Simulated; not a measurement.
# Rb2Pa2F12, a composed functional: a self-consistent calculation at fixed positions

Program: an electronic-structure code (development build), plane waves with its own PAW datasets. The cell is strained, with displaced atoms. It was generated, and needn't be a real material.

## Input

Lengths are in Å, energies in eV and positions fractional. Keys for the starting density, mixing and convergence are left out.

```yaml
crystal:
  lattice:
    - [4.106078, 6.126944, -0.023762]
    - [3.943644, -6.018227, -0.082933]
    - [0.077696, -0.028839, -5.869761]
  atoms:
    - { symbol: Rb, position: [0.259707, 0.752918, 0.547228] }
    - { symbol: Rb, position: [0.752715, 0.247422, 0.459471] }
    - { symbol: Pa, position: [0.482279, 0.013189, 0.002328] }
    - { symbol: Pa, position: [0.981481, 0.500338, 0.99176] }
    - { symbol: F, position: [0.446549, 0.564285, 0.885618] }
    - { symbol: F, position: [0.079684, 0.927354, 0.872477] }
    - { symbol: F, position: [0.569152, 0.424966, 0.172091] }
    - { symbol: F, position: [0.932104, 0.070734, 0.134805] }
    - { symbol: F, position: [0.682653, 0.913589, 0.763604] }
    - { symbol: F, position: [0.81334, 0.564636, 0.764408] }
    - { symbol: F, position: [0.928559, 0.685387, 0.242803] }
    - { symbol: F, position: [0.582645, 0.809113, 0.225615] }
    - { symbol: F, position: [0.299002, 0.082722, 0.233234] }
    - { symbol: F, position: [0.212299, 0.440138, 0.249753] }
    - { symbol: F, position: [0.067897, 0.309413, 0.760907] }
    - { symbol: F, position: [0.427194, 0.187586, 0.736049] }
kpoints:
  mp_grid: { grid: [3, 3, 3], shift: [0.5, 0.5, 0.5] }
magnetization:
  spin_polarized: false
scf:
  occupations: { method: gaussian, width: 0.0703 }
  lower_state_search: "off"
hamiltonian:
  pseudopotentials: { kind: paw }
  xc: { exchange: { rpw86: 0.87, rpbe: 0.13 }, correlation: pbe }
basis:
  ecutwfc: 420
```

## Result

- Free energy: -43854.5760 eV per cell, -2740.9110 eV per atom (its zero depends on the PAW datasets)
- Energy extrapolated to zero smearing: -43854.5747 eV per cell
- Valence electrons: 128
- k-points at the start of the run: 14
- Spin: not polarised

Electrons near each atom are the smooth valence density's integral over a sphere (radii in Å: Rb 1.40, Pa 1.40, F 0.96). The spheres may overlap, only waves up to 11 Å⁻¹ are summed, and the values aren't ionic charges.

| Atom | Electrons |
|---|---|
| Rb 1 | 7.48 |
| Rb 2 | 7.50 |
| Pa 3 | 9.60 |
| Pa 4 | 9.71 |
| F 5 | 6.51 |
| F 6 | 6.55 |
| F 7 | 6.54 |
| F 8 | 6.52 |
| F 9 | 6.59 |
| F 10 | 6.71 |
| F 11 | 6.65 |
| F 12 | 6.59 |
| F 13 | 6.65 |
| F 14 | 6.57 |
| F 15 | 6.62 |
| F 16 | 6.66 |

Long-wave Fourier components of the smooth valence density, as the integral over the cell of the density times exp(-iG·r), in electrons:

| h k l | d, Å | Re | Im |
|---|---|---|---|
| 1 0 0 | 6.792 | -1.07 | 0.10 |
| 0 1 0 | 6.625 | -0.78 | -0.85 |
| 1 -1 0 | 6.071 | -9.66 | -3.24 |
| 0 0 1 | 5.868 | 25.3 | -1.13 |
| 1 0 1 | 4.478 | -0.39 | 1.52 |
| 0 1 1 | 4.454 | 1.36 | 2.51 |
| 1 0 -1 | 4.404 | 2.09 | -0.92 |
| 0 1 -1 | 4.334 | 0.35 | 0.65 |
| 1 -1 -1 | 4.241 | 7.66 | 1.89 |
| 1 -1 1 | 4.197 | 7.95 | -4.27 |
| 1 1 0 | 4.023 | -13.7 | -1.89 |
| 2 -1 0 | 3.655 | -3.09 | -1.62 |
| 1 -2 0 | 3.577 | 1.40 | -0.48 |
| 2 0 0 | 3.396 | 12.9 | 2.14 |

This state isn't known to be the ground state.
